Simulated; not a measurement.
# Nb5O9Ba2, a composed functional: a self-consistent calculation at fixed positions

Program: an electronic-structure code (development build), plane waves with its own PAW datasets. The cell matches entry 1530854 of the Crystallography Open Database, at 1.036 times its volume per atom.

## Input

Lengths are in Å, energies in eV and positions fractional. Keys for the starting density, mixing and convergence are left out.

```yaml
crystal:
  lattice:
    - [4.21978369, 0.0, 0.0]
    - [0.0, 4.21978369, 0.0]
    - [0.0, 0.0, 12.37517147]
  atoms:
    - { symbol: Nb, position: [0.0, 0.5, 0.5] }
    - { symbol: Nb, position: [0.5, 0.0, 0.5] }
    - { symbol: O, position: [0.0, 0.0, 0.5] }
    - { symbol: O, position: [0.5, 0.5, 0.153] }
    - { symbol: O, position: [0.5, 0.5, 0.847] }
    - { symbol: Ba, position: [0.0, 0.0, 0.1636] }
    - { symbol: Ba, position: [0.0, 0.0, 0.8364] }
    - { symbol: Nb, position: [0.5, 0.5, 0.3296] }
    - { symbol: Nb, position: [0.5, 0.5, 0.6704] }
    - { symbol: Nb, position: [0.5, 0.5, 0.0] }
    - { symbol: O, position: [0.5, 0.0, 0.0] }
    - { symbol: O, position: [0.0, 0.5, 0.0] }
    - { symbol: O, position: [0.5, 0.0, 0.306] }
    - { symbol: O, position: [0.0, 0.5, 0.306] }
    - { symbol: O, position: [0.5, 0.0, 0.694] }
    - { symbol: O, position: [0.0, 0.5, 0.694] }
kpoints:
  mp_grid: { grid: [4, 4, 2], shift: [0.0, 0.0, 0.5] }
magnetization:
  spin_polarized: false
scf:
  occupations: { method: fermi_dirac }
  lower_state_search: "off"
hamiltonian:
  pseudopotentials: { kind: paw }
  xc:
    exchange: { pbe: { weight: 1.0, kappa: 0.896, mu: 0.1989 } }
    correlation: lda
basis:
  ecutwfc: 420
```

## Result

- Free energy: -40101.4052 eV per cell, -2506.3378 eV per atom (its zero depends on the PAW datasets)
- Energy extrapolated to zero smearing: -40101.3323 eV per cell
- Valence electrons: 139
- k-points at the start of the run: 6
- Spin: not polarised

Electrons near each atom are the smooth valence density's integral over a sphere (radii in Å: Nb 1.40, O 0.95, Ba 1.40). The spheres may overlap, only waves up to 11 Å⁻¹ are summed, and the values aren't ionic charges.

| Atom | Electrons |
|---|---|
| Nb 1 | 11.47 |
| Nb 2 | 11.47 |
| O 3 | 5.82 |
| O 4 | 5.79 |
| O 5 | 5.79 |
| Ba 6 | 7.43 |
| Ba 7 | 7.43 |
| Nb 8 | 11.48 |
| Nb 9 | 11.48 |
| Nb 10 | 11.93 |
| O 11 | 5.74 |
| O 12 | 5.74 |
| O 13 | 5.72 |
| O 14 | 5.72 |
| O 15 | 5.72 |
| O 16 | 5.72 |

Long-wave Fourier components of the smooth valence density, as its integral over the cell times exp(-iG·r), in electrons:

| h k l | d, Å | Re | Im |
|---|---|---|---|
| 0 0 1 | 12.375 | -10.2 | 0.00 |
| 0 0 2 | 6.188 | 9.82 | 0.00 |
| 0 1 0 | 4.220 | -21.4 | 0.00 |
| 1 0 0 | 4.220 | -21.4 | 0.00 |
| 0 0 3 | 4.125 | 10.7 | 0.00 |
| 0 1 1 | 3.994 | -5.51 | 0.00 |
| 0 1 -1 | 3.994 | -5.51 | 0.00 |
| 1 0 1 | 3.994 | -5.51 | 0.00 |
| 1 0 -1 | 3.994 | -5.51 | 0.00 |
| 0 1 2 | 3.486 | 4.41 | 0.00 |
| 0 1 -2 | 3.486 | 4.41 | 0.00 |
| 1 0 2 | 3.486 | 4.41 | 0.00 |
| 1 0 -2 | 3.486 | 4.41 | 0.00 |
| 0 0 4 | 3.094 | 20.9 | 0.00 |

This state isn't known to be the ground state.
